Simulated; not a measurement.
# Zn6Sb4, a composed functional: a self-consistent calculation at fixed positions

Program: an electronic-structure code (development build), plane waves with its own PAW datasets. The cell is a known structure type with other elements put in, then strained and with its atoms displaced. It was generated, and needn't be a real material.

## Input

Lengths are in Å, energies in eV and positions fractional. Keys for the starting density, mixing and convergence are left out.

```yaml
crystal:
  lattice:
    - [6.165014, 0.01615, 0.135868]
    - [0.01615, 6.300659, -0.013814]
    - [0.135868, -0.013814, 6.157978]
  atoms:
    - { symbol: Zn, position: [0.028169, 0.464377, 0.452463] }
    - { symbol: Zn, position: [0.998669, 0.508405, 0.015217] }
    - { symbol: Zn, position: [0.516929, 0.004882, 0.527161] }
    - { symbol: Zn, position: [0.01045, 0.992497, 0.499895] }
    - { symbol: Zn, position: [0.514426, 0.979903, 0.00208] }
    - { symbol: Zn, position: [0.483188, 0.451891, 0.017952] }
    - { symbol: Sb, position: [0.226464, 0.263991, 0.188462] }
    - { symbol: Sb, position: [0.23308, 0.719907, 0.755531] }
    - { symbol: Sb, position: [0.752912, 0.776918, 0.213778] }
    - { symbol: Sb, position: [0.750395, 0.235766, 0.722265] }
kpoints:
  mp_grid: { grid: [2, 2, 2], shift: [0, 0, 0] }
magnetization:
  spin_polarized: false
scf:
  occupations: { method: fermi_dirac }
hamiltonian:
  pseudopotentials: { kind: paw }
  xc:
    exchange: pbe
    correlation: pbe
    exx: { coeff: 0.472, omega: 0.177 }
basis:
  ecutwfc: 420
```

## Result

The hybrid ran on the mesh above. Its free energy and density were then corrected to a 3×3×3 mesh, by adding the change that a PBE run showed between the two meshes.

- Free energy: -45881.5690 eV per cell, -4588.1569 eV per atom (its zero depends on the PAW datasets)
- Valence electrons: 132
- k-points at the start of the run: 8
- Spin: not polarised

Electrons near each atom are the smooth valence density's integral over a sphere (radii in Å: Zn 1.40, Sb 1.40). The spheres may overlap, only waves up to 11 Å⁻¹ are summed, and the values aren't ionic charges.

| Atom | Electrons |
|---|---|
| Zn 1 | 11.25 |
| Zn 2 | 11.50 |
| Zn 3 | 11.19 |
| Zn 4 | 11.14 |
| Zn 5 | 11.26 |
| Zn 6 | 11.39 |
| Sb 7 | 13.59 |
| Sb 8 | 13.23 |
| Sb 9 | 13.32 |
| Sb 10 | 13.32 |

Long-wave Fourier components of the smooth valence density, as its integral over the cell times exp(-iG·r), in electrons:

| h k l | d, Å | Re | Im |
|---|---|---|---|
| 0 1 0 | 6.301 | 0.40 | -3.78 |
| 1 0 0 | 6.160 | 3.53 | -1.30 |
| 0 0 1 | 6.153 | 6.53 | -2.60 |
| 1 0 1 | 4.453 | -18.4 | -7.69 |
| 1 1 0 | 4.417 | -20.7 | 10.6 |
| 0 1 -1 | 4.412 | -19.4 | -2.95 |
| 1 -1 0 | 4.393 | -19.1 | 9.62 |
| 0 1 1 | 4.392 | -20.3 | 5.76 |
| 1 0 -1 | 4.261 | -18.1 | 1.83 |
| 1 1 1 | 3.637 | -11.6 | 43.7 |
| 1 -1 1 | 3.635 | 9.03 | -40.9 |
| 1 1 -1 | 3.541 | -6.48 | -36.6 |
| 1 -1 -1 | 3.518 | 3.49 | 35.4 |
| 0 2 0 | 3.150 | 13.6 | 9.89 |

This state isn't known to be the ground state.
